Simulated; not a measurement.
# I2Na2O4H8, a composed functional: a self-consistent calculation at fixed positions

Program: an electronic-structure code (development build), plane waves with its own PAW datasets. The cell is strained, with displaced atoms. It was generated, and needn't be a real material.

## Input

Lengths are in Å, energies in eV and positions fractional. Keys for the starting density, mixing and convergence are left out.

```yaml
crystal:
  lattice:
    - [6.158896, -0.054123, 0.133655]
    - [-3.124582, 6.614419, -0.136522]
    - [-0.903611, -3.217021, 6.412126]
  atoms:
    - { symbol: I, position: [0.132165, 0.869335, 0.221701] }
    - { symbol: I, position: [0.863219, 0.123478, 0.780768] }
    - { symbol: Na, position: [0.817465, 0.643303, 0.482814] }
    - { symbol: Na, position: [0.181336, 0.358762, 0.518189] }
    - { symbol: O, position: [0.38825, 0.516134, 0.296144] }
    - { symbol: O, position: [0.621146, 0.486631, 0.714173] }
    - { symbol: O, position: [0.220587, 0.725145, 0.712614] }
    - { symbol: O, position: [0.786657, 0.283257, 0.291278] }
    - { symbol: H, position: [0.385769, 0.850347, 0.734804] }
    - { symbol: H, position: [0.622732, 0.150655, 0.262648] }
    - { symbol: H, position: [0.210243, 0.740781, 0.839704] }
    - { symbol: H, position: [0.79018, 0.250319, 0.143721] }
    - { symbol: H, position: [0.270427, 0.379136, 0.155205] }
    - { symbol: H, position: [0.723057, 0.617255, 0.845189] }
    - { symbol: H, position: [0.341423, 0.628142, 0.280102] }
    - { symbol: H, position: [0.652995, 0.367162, 0.716724] }
kpoints:
  mp_grid: { grid: [4, 3, 3], shift: [0.5, 0.5, 0.5] }
magnetization:
  spin_polarized: false
scf:
  occupations: { method: fermi_dirac }
  lower_state_search: "off"
hamiltonian:
  pseudopotentials: { kind: paw }
  xc: { exchange: r2scan, correlation: pbesol }
basis:
  ecutwfc: 500
```

## Result

- Free energy: -20472.9163 eV per cell, -1279.5573 eV per atom (its zero depends on the PAW datasets)
- Energy extrapolated to zero smearing: -20472.9163 eV per cell
- Valence electrons: 84
- k-points at the start of the run: 18
- Spin: not polarised

Electrons near each atom are the smooth valence density's integral over a sphere (radii in Å: I 1.40, Na 1.40, O 0.95, H 0.66). The spheres may overlap, only waves up to 11 Å⁻¹ are summed, and the values aren't ionic charges.

| Atom | Electrons |
|---|---|
| I 1 | 15.14 |
| I 2 | 15.14 |
| Na 3 | 8.24 |
| Na 4 | 8.23 |
| O 5 | 5.94 |
| O 6 | 6.04 |
| O 7 | 6.10 |
| O 8 | 5.99 |
| H 9 | 1.03 |
| H 10 | 1.02 |
| H 11 | 1.26 |
| H 12 | 0.95 |
| H 13 | 0.92 |
| H 14 | 1.10 |
| H 15 | 0.93 |
| H 16 | 1.01 |

Long-wave Fourier components of the smooth valence density, as its integral over the cell times exp(-iG·r), in electrons:

| h k l | d, Å | Re | Im |
|---|---|---|---|
| 0 0 1 | 6.396 | -15.1 | 0.16 |
| 0 1 0 | 5.857 | -4.27 | 0.66 |
| 0 1 -1 | 5.855 | 6.65 | -0.71 |
| 1 -1 0 | 5.582 | -0.65 | -0.05 |
| 1 0 0 | 5.271 | 17.7 | 0.49 |
| 1 0 -1 | 4.881 | 14.4 | 0.74 |
| 1 -1 1 | 4.447 | -23.9 | 0.04 |
| 1 -1 -1 | 4.000 | 10.4 | -0.08 |
| 0 1 1 | 3.580 | 21.8 | 0.30 |
| 0 1 -2 | 3.579 | -19.1 | -0.38 |
| 1 0 1 | 3.560 | -14.0 | -0.13 |
| 1 1 -1 | 3.541 | 11.3 | 0.18 |
| 1 -2 1 | 3.524 | -23.0 | 0.98 |
| 1 -2 0 | 3.401 | -36.1 | 0.46 |

This state isn't known to be the ground state.
